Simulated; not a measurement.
# K2As2Sn2, a composed functional: a self-consistent calculation at fixed positions

Program: an electronic-structure code (development build), plane waves with its own PAW datasets. The cell is strained, with displaced atoms. It was generated, and needn't be a real material.

## Input

Lengths are in Å, energies in eV and positions fractional. Keys for the starting density, mixing and convergence are left out.

```yaml
crystal:
  lattice:
    - [4.100007, -0.004435, -4.7e-05]
    - [-2.053845, 3.55271, -0.011481]
    - [-0.000146, -0.041585, 12.816859]
  atoms:
    - { symbol: K, position: [0.328404, 0.673297, 0.993679] }
    - { symbol: K, position: [0.682685, 0.365959, 0.492587] }
    - { symbol: As, position: [0.348287, 0.671301, 0.680181] }
    - { symbol: As, position: [0.648622, 0.343161, 0.16798] }
    - { symbol: Sn, position: [0.016258, 0.010728, 0.279605] }
    - { symbol: Sn, position: [0.011974, 0.003434, 0.774439] }
kpoints:
  mp_grid: { grid: [3, 3, 1], shift: [0, 0, 0] }
magnetization:
  spin_polarized: false
scf:
  occupations: { method: fermi_dirac }
hamiltonian:
  pseudopotentials: { kind: paw }
  xc: { exchange: pbe, correlation: pbe, exx: { coeff: 0.228 } }
basis:
  ecutwfc: 420
```

## Result

The hybrid ran on the mesh above. Its free energy and density were then corrected to a 5×5×2 mesh, by adding the change that a PBE run showed between the two meshes.

- Free energy: -24848.8936 eV per cell, -4141.4823 eV per atom (its zero depends on the PAW datasets)
- Valence electrons: 76
- k-points at the start of the run: 5
- Spin: not polarised

Electrons near each atom are the smooth valence density's integral over a sphere (radii in Å: K 1.40, As 1.40, Sn 1.40). The spheres may overlap, only waves up to 11 Å⁻¹ are summed, and the values aren't ionic charges.

| Atom | Electrons |
|---|---|
| K 1 | 7.85 |
| K 2 | 7.85 |
| As 3 | 14.13 |
| As 4 | 14.03 |
| Sn 5 | 12.18 |
| Sn 6 | 12.27 |

Long-wave Fourier components of the smooth valence density, as the integral over the cell of the density times exp(-iG·r), in electrons:

| h k l | d, Å | Re | Im |
|---|---|---|---|
| 0 0 1 | 12.817 | 0.58 | 0.52 |
| 0 0 2 | 6.408 | -23.5 | -12.7 |
| 0 0 3 | 4.272 | 0.47 | -3.32 |
| 1 -1 0 | 3.554 | 4.30 | -1.75 |
| 0 1 0 | 3.550 | 0.64 | 0.52 |
| 1 0 0 | 3.547 | 0.35 | -1.61 |
| 1 -1 1 | 3.428 | -19.1 | -0.63 |
| 0 1 -1 | 3.427 | 17.6 | -0.08 |
| 1 -1 -1 | 3.422 | 17.2 | 1.58 |
| 1 0 -1 | 3.422 | -17.2 | -1.85 |
| 1 0 1 | 3.416 | 14.9 | -1.84 |
| 0 1 1 | 3.416 | -17.4 | 1.33 |
| 0 0 4 | 3.204 | 16.6 | 10.5 |
| 0 1 -2 | 3.114 | -15.5 | -13.9 |

This state isn't known to be the ground state.
